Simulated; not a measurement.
# Ba2Ti2O6, r2SCAN: a self-consistent calculation at fixed positions

Program: an electronic-structure code (development build), plane waves with its own PAW datasets. The cell matches entry 2100859 of the Crystallography Open Database, at 1.046 times its volume per atom.

## Input

Lengths are in Å, energies in eV and positions fractional. Keys for the starting density, mixing and convergence are left out.

```yaml
crystal:
  lattice:
    - [4.06028596, 4.06028596, 0.0]
    - [0.0, 4.06028596, 4.07876118]
    - [4.06028596, 0.0, 4.07876118]
  atoms:
    - { symbol: Ba, position: [0.0, 0.0, 0.0] }
    - { symbol: Ba, position: [0.5, 0.5, 0.5] }
    - { symbol: Ti, position: [0.255, 0.245, 0.245] }
    - { symbol: Ti, position: [0.755, 0.745, 0.745] }
    - { symbol: O, position: [0.4905, 0.0095, 0.0095] }
    - { symbol: O, position: [0.9905, 0.5095, 0.5095] }
    - { symbol: O, position: [0.4915, 0.5085, 0.0085] }
    - { symbol: O, position: [0.9915, 0.0085, 0.5085] }
    - { symbol: O, position: [0.4915, 0.0085, 0.5085] }
    - { symbol: O, position: [0.9915, 0.5085, 0.0085] }
kpoints:
  mp_grid: { grid: [4, 4, 4], shift: [0.0, 0.5, 0.5] }
magnetization:
  spin_polarized: false
scf:
  occupations: { method: fermi_dirac, width: 0.055 }
hamiltonian:
  pseudopotentials: { kind: paw }
  xc: r2scan
basis:
  ecutwfc: 500
```

## Result

- Free energy: -20367.4469 eV per cell, -2036.7447 eV per atom (its zero depends on the PAW datasets)
- Energy extrapolated to zero smearing: -20367.4469 eV per cell
- Valence electrons: 80
- k-points at the start of the run: 11
- Spin: not polarised

Electrons near each atom are the smooth valence density's integral over a sphere (radii in Å: Ba 1.40, Ti 1.40, O 0.95). The spheres may overlap, only waves up to 11 Å⁻¹ are summed, and the values aren't ionic charges.

| Atom | Electrons |
|---|---|
| Ba 1 | 7.40 |
| Ba 2 | 7.40 |
| Ti 3 | 11.44 |
| Ti 4 | 11.44 |
| O 5 | 5.72 |
| O 6 | 5.72 |
| O 7 | 5.71 |
| O 8 | 5.71 |
| O 9 | 5.71 |
| O 10 | 5.71 |

Long-wave Fourier components of the smooth valence density, as its integral over the cell times exp(-iG·r), in electrons:

| h k l | d, Å | Re | Im |
|---|---|---|---|
| 0 1 1 | 4.079 | -17.0 | -0.14 |
| 1 0 1 | 4.060 | -17.0 | 0.00 |
| 1 1 0 | 4.060 | -17.0 | 0.00 |
| 1 2 1 | 2.878 | 11.3 | 1.97 |
| 1 0 -1 | 2.878 | 11.3 | -1.97 |
| 1 1 2 | 2.878 | 11.3 | 1.97 |
| 1 -1 0 | 2.878 | 11.3 | -1.97 |
| 0 1 -1 | 2.871 | 11.2 | 0.00 |
| 2 1 1 | 2.871 | 11.2 | 0.00 |
| 0 0 2 | 2.348 | 14.5 | -3.23 |
| 0 2 0 | 2.348 | 14.5 | -3.23 |
| 2 0 0 | 2.348 | 14.5 | 3.23 |
| 2 2 2 | 2.348 | 14.5 | -3.23 |
| 0 2 2 | 2.039 | 30.0 | -2.97 |

This state isn't known to be the ground state.
